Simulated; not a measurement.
# Mn2P2, PBE +U: a self-consistent calculation at fixed positions

Program: an electronic-structure code (development build), plane waves with its own PAW datasets. The cell is a known structure type with other elements put in, at an estimated volume. It was generated, and needn't be a real material.

## Input

Lengths are in Å, energies in eV and positions fractional. Keys for the starting density, mixing and convergence are left out.

```yaml
crystal:
  lattice:
    - [5.0119331, 2.50596655, 2.50596655]
    - [2.50596655, 5.0119331, 2.50596655]
    - [2.50596655, 2.50596655, 5.0119331]
  atoms:
    - { symbol: Mn, position: [0.0, 0.0, 0.0], spin: 4.5 }
    - { symbol: Mn, position: [0.5, 0.5, 0.5], spin: 4.5 }
    - { symbol: P, position: [0.25, 0.25, 0.25] }
    - { symbol: P, position: [0.75, 0.75, 0.75] }
kpoints:
  mp_grid: { grid: [6, 6, 6], shift: [0.5, 0.5, 0.5] }
magnetization:
  spin_polarized: true
scf:
  occupations: { method: fermi_dirac, width: 0.0955 }
hamiltonian:
  pseudopotentials: { kind: paw }
  xc: pbe
  hubbard:
    sites: [{ species: Mn, l: d, u_eff: 3.36 }]
    projectors: all-electron-ortho-atomic
basis:
  ecutwfc: 420
```

## Result

- Free energy: -9306.9174 eV per cell, -2326.7294 eV per atom (its zero depends on the PAW datasets)
- Energy extrapolated to zero smearing: -9306.8976 eV per cell
- Valence electrons: 40
- k-points at the start of the run: 28
- Spin: collinear
- Total spin moment of the cell: about 8.0 μB

Electrons near each atom are the smooth valence density's integral over a sphere (radii in Å: Mn 1.40, P 1.39). The spheres may overlap, only waves up to 11 Å⁻¹ are summed, and the values aren't ionic charges. The spin moments are the program's own, from other spheres that don't overlap.

| Atom | Electrons | Spin moment, μB |
|---|---|---|
| Mn 1 | 14.29 | 3.98 |
| Mn 2 | 14.29 | 3.98 |
| P 3 | 4.70 | -0.21 |
| P 4 | 4.70 | -0.21 |

Long-wave Fourier components of the smooth valence density, as the integral over the cell of the density times exp(-iG·r), in electrons:

| h k l | d, Å | Re | Im |
|---|---|---|---|
| 0 1 1 | 2.894 | 16.8 | 0.00 |
| 1 0 1 | 2.894 | 16.8 | 0.00 |
| 1 1 0 | 2.894 | 16.8 | 0.00 |
| 2 2 2 | 2.894 | 16.9 | 0.00 |
| 1 1 2 | 2.506 | 20.4 | 0.00 |
| 1 2 1 | 2.506 | 20.4 | 0.00 |
| 2 1 1 | 2.506 | 20.4 | 0.00 |
| 2 3 3 | 1.772 | 13.2 | 0.00 |
| 0 1 -1 | 1.772 | 13.2 | 0.00 |
| 1 0 -1 | 1.772 | 13.2 | 0.00 |
| 1 -1 0 | 1.772 | 13.2 | 0.00 |
| 3 2 3 | 1.772 | 13.2 | 0.00 |
| 3 3 2 | 1.772 | 13.2 | 0.00 |
| 0 0 2 | 1.511 | 11.0 | 0.00 |

This state isn't known to be the ground state.
